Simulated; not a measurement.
# Cl10Ru6, a composed functional +U: a self-consistent calculation at fixed positions

Program: an electronic-structure code (development build), plane waves with its own PAW datasets. The cell is a known structure type with other elements put in, then strained and with its atoms displaced. It was generated, and needn't be a real material.

## Input

Lengths are in Å, energies in eV and positions fractional. Keys for the starting density, mixing and convergence are left out.

```yaml
crystal:
  lattice:
    - [0.017361, -0.000643, 5.934853]
    - [5.604631, -5.570947, 2.98434]
    - [5.572648, 5.556326, -2.951721]
  atoms:
    - { symbol: Cl, position: [0.826452, 0.51454, 0.489529] }
    - { symbol: Cl, position: [0.223427, 0.505725, 0.507163] }
    - { symbol: Ru, position: [0.646971, 0.524338, 0.819823] }
    - { symbol: Ru, position: [0.153195, 0.181373, 0.476833] }
    - { symbol: Ru, position: [0.353488, 0.482851, 0.174037] }
    - { symbol: Ru, position: [0.788125, 0.853818, 0.52149] }
    - { symbol: Ru, position: [0.228762, 0.018922, 0.980804] }
    - { symbol: Ru, position: [0.760376, 0.012612, 0.030633] }
    - { symbol: Cl, position: [0.241776, 0.882872, 0.297768] }
    - { symbol: Cl, position: [0.10976, 0.670554, 0.835461] }
    - { symbol: Cl, position: [0.781184, 0.154552, 0.727222] }
    - { symbol: Cl, position: [0.981879, 0.306486, 0.130097] }
    - { symbol: Cl, position: [0.285793, 0.303795, 0.822577] }
    - { symbol: Cl, position: [0.422973, 0.891465, 0.702075] }
    - { symbol: Cl, position: [0.687166, 0.691978, 0.110624] }
    - { symbol: Cl, position: [0.611303, 0.10429, 0.329483] }
kpoints:
  mp_grid: { grid: [4, 3, 3], shift: [0.5, 0.5, 0.0] }
magnetization:
  spin_polarized: false
scf:
  occupations: { method: fermi_dirac, width: 0.0205 }
  lower_state_search: "off"
hamiltonian:
  pseudopotentials: { kind: paw }
  xc: { exchange: rpw86, correlation: lyp }
  hubbard:
    projectors: all-electron-ortho-atomic
    sites: [{ species: Ru, l: d, u: 3.78, j: 0.53 }]
basis:
  ecutwfc: 420
```

## Result

- Free energy: -46451.9504 eV per cell, -2903.2469 eV per atom (its zero depends on the PAW datasets)
- Energy extrapolated to zero smearing: -46451.9345 eV per cell
- Valence electrons: 166
- k-points at the start of the run: 18
- Spin: not polarised

Electrons near each atom are the smooth valence density's integral over a sphere (radii in Å: Cl 1.28, Ru 1.40). The spheres may overlap, only waves up to 11 Å⁻¹ are summed, and the values aren't ionic charges.

| Atom | Electrons |
|---|---|
| Cl 1 | 6.19 |
| Cl 2 | 6.18 |
| Ru 3 | 14.32 |
| Ru 4 | 14.38 |
| Ru 5 | 14.31 |
| Ru 6 | 14.43 |
| Ru 7 | 14.44 |
| Ru 8 | 14.43 |
| Cl 9 | 6.14 |
| Cl 10 | 6.14 |
| Cl 11 | 6.14 |
| Cl 12 | 6.12 |
| Cl 13 | 6.13 |
| Cl 14 | 6.14 |
| Cl 15 | 6.14 |
| Cl 16 | 6.17 |

Eigenvalues of the Hubbard occupation matrices (for one spin):

- Ru 3 4d: 0.19 0.26 0.99 0.99 0.99
- Ru 4 4d: 0.20 0.28 0.98 0.99 0.99
- Ru 5 4d: 0.15 0.35 0.99 0.99 0.99
- Ru 6 4d: 0.22 0.28 0.98 0.99 0.99
- Ru 7 4d: 0.21 0.29 0.97 0.99 0.99
- Ru 8 4d: 0.17 0.38 0.97 0.99 0.99

Long-wave Fourier components of the smooth valence density, as its integral over the cell times exp(-iG·r), in electrons:

| h k l | d, Å | Re | Im |
|---|---|---|---|
| 0 1 0 | 7.896 | 11.1 | -4.31 |
| 0 0 1 | 7.875 | 7.78 | 2.10 |
| 0 1 1 | 5.589 | -2.39 | -3.44 |
| 0 1 -1 | 5.563 | 6.43 | 1.73 |
| 1 1 0 | 5.254 | -6.89 | -2.93 |
| 1 1 -1 | 5.237 | 9.09 | -2.32 |
| 1 0 0 | 5.236 | -0.54 | -0.81 |
| 1 0 -1 | 5.229 | -0.53 | -0.61 |
| 0 2 0 | 3.948 | 31.3 | -5.17 |
| 0 0 2 | 3.938 | 20.0 | -0.53 |
| 1 2 0 | 3.834 | -15.6 | -0.80 |
| 1 1 1 | 3.829 | 27.3 | -2.18 |
| 1 2 -1 | 3.823 | 19.0 | 1.49 |
| 1 0 1 | 3.817 | -19.6 | -2.48 |

This state isn't known to be the ground state.
